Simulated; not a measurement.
# Cd2Cl6Cs2, PBE: a self-consistent calculation at fixed positions

Program: an electronic-structure code (development build), plane waves with its own PAW datasets. The cell is a known structure type with other elements put in, at an estimated volume. It was generated, and needn't be a real material.

## Input

Lengths are in Å, energies in eV and positions fractional. Keys for the starting density, mixing and convergence are left out.

```yaml
crystal:
  lattice:
    - [3.327865, 5.764028, 0.0]
    - [-3.327865, 5.764028, 0.0]
    - [0.0, 0.0, 5.720225]
  atoms:
    - { symbol: Cd, position: [0.0, 0.0, 0.0] }
    - { symbol: Cd, position: [0.0, 0.0, 0.5] }
    - { symbol: Cl, position: [0.19, 0.62, 0.25] }
    - { symbol: Cl, position: [0.38, 0.81, 0.75] }
    - { symbol: Cl, position: [0.19, 0.19, 0.25] }
    - { symbol: Cl, position: [0.81, 0.38, 0.75] }
    - { symbol: Cl, position: [0.62, 0.19, 0.25] }
    - { symbol: Cl, position: [0.81, 0.81, 0.75] }
    - { symbol: Cs, position: [0.6667, 0.6666, 0.25] }
    - { symbol: Cs, position: [0.3334, 0.3333, 0.75] }
kpoints:
  mp_grid: { grid: [3, 3, 3], shift: [0.0, 0.0, 0.5] }
magnetization:
  spin_polarized: false
scf:
  occupations: { method: gaussian, width: 0.0249 }
  lower_state_search: "off"
hamiltonian:
  pseudopotentials: { kind: paw }
  xc: pbe
basis:
  ecutwfc: 420
```

## Result

- Free energy: -34338.7328 eV per cell, -3433.8733 eV per atom (its zero depends on the PAW datasets)
- Energy extrapolated to zero smearing: -34338.7328 eV per cell
- Valence electrons: 100
- k-points at the start of the run: 8
- Spin: not polarised

Electrons near each atom are the smooth valence density's integral over a sphere (radii in Å: Cd 1.40, Cl 1.28, Cs 1.40). The spheres may overlap, only waves up to 11 Å⁻¹ are summed, and the values aren't ionic charges.

| Atom | Electrons |
|---|---|
| Cd 1 | 18.74 |
| Cd 2 | 18.74 |
| Cl 3 | 6.28 |
| Cl 4 | 6.28 |
| Cl 5 | 6.28 |
| Cl 6 | 6.28 |
| Cl 7 | 6.28 |
| Cl 8 | 6.28 |
| Cs 9 | 6.75 |
| Cs 10 | 6.75 |

Long-wave Fourier components of the smooth valence density, as its integral over the cell times exp(-iG·r), in electrons:

| h k l | d, Å | Re | Im |
|---|---|---|---|
| 0 1 0 | 5.764 | 28.8 | 0.00 |
| 1 0 0 | 5.764 | 28.8 | 0.00 |
| 1 1 0 | 5.764 | 28.8 | 0.00 |
| 0 1 1 | 4.060 | -3.03 | 0.00 |
| 0 1 -1 | 4.060 | 3.03 | 0.00 |
| 1 0 1 | 4.060 | -3.03 | 0.00 |
| 1 0 -1 | 4.060 | 3.03 | 0.00 |
| 1 1 1 | 4.060 | 3.03 | 0.00 |
| 1 1 -1 | 4.060 | -3.03 | 0.00 |
| 1 -1 0 | 3.328 | 29.1 | 0.00 |
| 1 2 0 | 3.328 | 29.1 | 0.00 |
| 2 1 0 | 3.328 | 29.1 | 0.00 |
| 0 2 0 | 2.882 | 14.1 | 0.00 |
| 2 0 0 | 2.882 | 14.1 | 0.00 |

This state isn't known to be the ground state.
